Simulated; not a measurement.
# Pd10La2, a composed functional: a self-consistent calculation at fixed positions

Program: an electronic-structure code (development build), plane waves with its own PAW datasets. The cell is a slab in vacuum. It was generated, and needn't be a real material.

## Input

Lengths are in Å, energies in eV and positions fractional. Keys for the starting density, mixing and convergence are left out.

```yaml
crystal:
  lattice:
    - [4.33261, 0.0, 0.0]
    - [-0.132568, -5.211533, 0.0]
    - [0.0, 0.0, 16.100683]
  atoms:
    - { symbol: Pd, position: [0.06411, 0.435606, 0.035441] }
    - { symbol: Pd, position: [0.033521, 0.901432, 0.342282] }
    - { symbol: Pd, position: [0.011053, 0.970832, 0.141183] }
    - { symbol: Pd, position: [0.029076, 0.351559, 0.416069] }
    - { symbol: Pd, position: [0.564856, 0.65739, 0.076566] }
    - { symbol: Pd, position: [0.543485, 0.106659, 0.369559] }
    - { symbol: Pd, position: [0.446319, 0.161356, 0.06728] }
    - { symbol: Pd, position: [0.528173, 0.589276, 0.389356] }
    - { symbol: Pd, position: [0.487335, 0.92267, 0.234921] }
    - { symbol: Pd, position: [0.430018, 0.342519, 0.494206] }
    - { symbol: La, position: [0.986533, 0.484671, 0.245325] }
    - { symbol: La, position: [0.056478, 0.856202, 0.526585] }
kpoints:
  mp_grid: { grid: [4, 4, 1], shift: [0.0, 0.5, 0.0] }
magnetization:
  spin_polarized: false
scf:
  occupations: { method: fermi_dirac, width: 0.0124 }
  lower_state_search: "off"
hamiltonian:
  pseudopotentials: { kind: paw }
  xc: { exchange: { rpbe: 0.68, rpw86: 0.32 }, correlation: lda }
basis:
  ecutwfc: 420
```

## Result

- Free energy: -83118.4294 eV per cell, -6926.5358 eV per atom (its zero depends on the PAW datasets)
- Energy extrapolated to zero smearing: -83118.4260 eV per cell
- Valence electrons: 202
- k-points at the start of the run: 8
- Spin: not polarised

Electrons near each atom are the smooth valence density's integral over a sphere (radii in Å: Pd 1.40, La 1.40). The spheres may overlap, only waves up to 11 Å⁻¹ are summed, and the values aren't ionic charges.

| Atom | Electrons |
|---|---|
| Pd 1 | 17.39 |
| Pd 2 | 17.69 |
| Pd 3 | 17.41 |
| Pd 4 | 18.01 |
| Pd 5 | 17.32 |
| Pd 6 | 17.90 |
| Pd 7 | 17.47 |
| Pd 8 | 17.91 |
| Pd 9 | 17.51 |
| Pd 10 | 18.10 |
| La 11 | 8.30 |
| La 12 | 8.19 |

Long-wave Fourier components of the smooth valence density, as its integral over the cell times exp(-iG·r), in electrons:

| h k l | d, Å | Re | Im |
|---|---|---|---|
| 0 0 1 | 16.101 | -16.4 | -108 |
| 0 0 2 | 8.050 | 36.0 | 7.98 |
| 0 0 3 | 5.367 | 12.9 | -64.2 |
| 0 1 0 | 5.212 | 5.35 | -8.93 |
| 0 1 1 | 4.958 | 9.78 | -10.2 |
| 0 1 -1 | 4.958 | -2.45 | 28.8 |
| 0 1 2 | 4.375 | -28.5 | -36.2 |
| 0 1 -2 | 4.375 | -45.0 | -18.8 |
| 1 0 0 | 4.331 | -14.2 | -14.0 |
| 1 0 1 | 4.183 | 3.26 | 9.24 |
| 1 0 -1 | 4.183 | 5.55 | -5.08 |
| 0 0 4 | 4.025 | -16.8 | -23.3 |
| 1 0 2 | 3.814 | -10.8 | -13.0 |
| 1 0 -2 | 3.814 | -3.07 | -10.1 |

This state isn't known to be the ground state.
